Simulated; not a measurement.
# BSi2Ni6, r2SCAN: a self-consistent calculation at fixed positions

Program: an electronic-structure code (development build), plane waves with its own PAW datasets. The cell is a slab in vacuum. It was generated, and needn't be a real material.

## Input

Lengths are in Å, energies in eV and positions fractional. Keys for the starting density, mixing and convergence are left out.

```yaml
crystal:
  lattice:
    - [5.9505, 0.0, 0.0]
    - [-3.254717, -5.429807, 0.0]
    - [0.0, 0.0, 18.92408841]
  atoms:
    - { symbol: B, position: [0.998906, 0.955374, 0.53967015] }
    - { symbol: Si, position: [0.65974, 0.346875, 0.45487616] }
    - { symbol: Si, position: [0.35276, 0.649981, 0.45226239] }
    - { symbol: Ni, position: [0.983916, 0.568422, 0.52831317], spin: 2.0 }
    - { symbol: Ni, position: [0.436305, 0.372509, 0.55083702], spin: 2.0 }
    - { symbol: Ni, position: [0.597189, 0.983382, 0.52820324], spin: 2.0 }
    - { symbol: Ni, position: [0.010162, 0.225661, 0.4584558], spin: 2.0 }
    - { symbol: Ni, position: [0.779672, 0.760664, 0.45917389], spin: 2.0 }
    - { symbol: Ni, position: [0.256336, 0.003792, 0.44916298], spin: 2.0 }
kpoints:
  mp_grid: { grid: [4, 4, 1], shift: [0.0, 0.0, 0.0] }
magnetization:
  spin_polarized: true
scf:
  occupations: { method: fermi_dirac }
hamiltonian:
  pseudopotentials: { kind: paw }
  xc: r2scan
efield:
  axis: 3
  dipole_correction: true
basis:
  ecutwfc: 500
```

## Result

- Free energy: -36498.6602 eV per cell, -4055.4067 eV per atom (its zero depends on the PAW datasets)
- Energy extrapolated to zero smearing: -36498.5375 eV per cell
- Valence electrons: 119
- k-points at the start of the run: 10
- Spin: collinear
- Total spin moment of the cell: about 0.1 μB

Electrons near each atom are the smooth valence density's integral over a sphere (radii in Å: B 1.15, Si 1.40, Ni 1.38). The spheres may overlap, only waves up to 11 Å⁻¹ are summed, and the values aren't ionic charges. The spin moments are the program's own, from other spheres that don't overlap.

| Atom | Electrons | Spin moment, μB |
|---|---|---|
| B 1 | 2.45 | 0.00 |
| Si 2 | 3.54 | 0.00 |
| Si 3 | 3.31 | 0.00 |
| Ni 4 | 17.55 | -0.01 |
| Ni 5 | 17.21 | 0.19 |
| Ni 6 | 17.43 | -0.06 |
| Ni 7 | 17.59 | -0.01 |
| Ni 8 | 17.98 | 0.00 |
| Ni 9 | 17.65 | 0.00 |

Long-wave Fourier components of the smooth valence density, as its integral over the cell times exp(-iG·r), in electrons:

| h k l | d, Å | Re | Im |
|---|---|---|---|
| 0 0 1 | 18.924 | -114 | -4.35 |
| 0 0 2 | 9.462 | 99.2 | 7.71 |
| 0 0 3 | 6.308 | -77.8 | -9.39 |
| 0 1 0 | 5.430 | 9.14 | -2.84 |
| 1 -1 0 | 5.330 | 8.54 | -6.80 |
| 0 1 1 | 5.219 | -6.90 | -5.48 |
| 0 1 -1 | 5.219 | -10.6 | 10.2 |
| 1 -1 1 | 5.130 | -7.22 | 2.30 |
| 1 -1 -1 | 5.130 | -7.82 | 9.93 |
| 1 0 0 | 5.104 | 5.84 | 3.51 |
| 1 0 1 | 4.928 | -7.21 | -11.3 |
| 1 0 -1 | 4.928 | -4.70 | 3.45 |
| 0 0 4 | 4.731 | 53.0 | 9.23 |
| 0 1 2 | 4.710 | 4.31 | 13.7 |

This state isn't known to be the ground state.
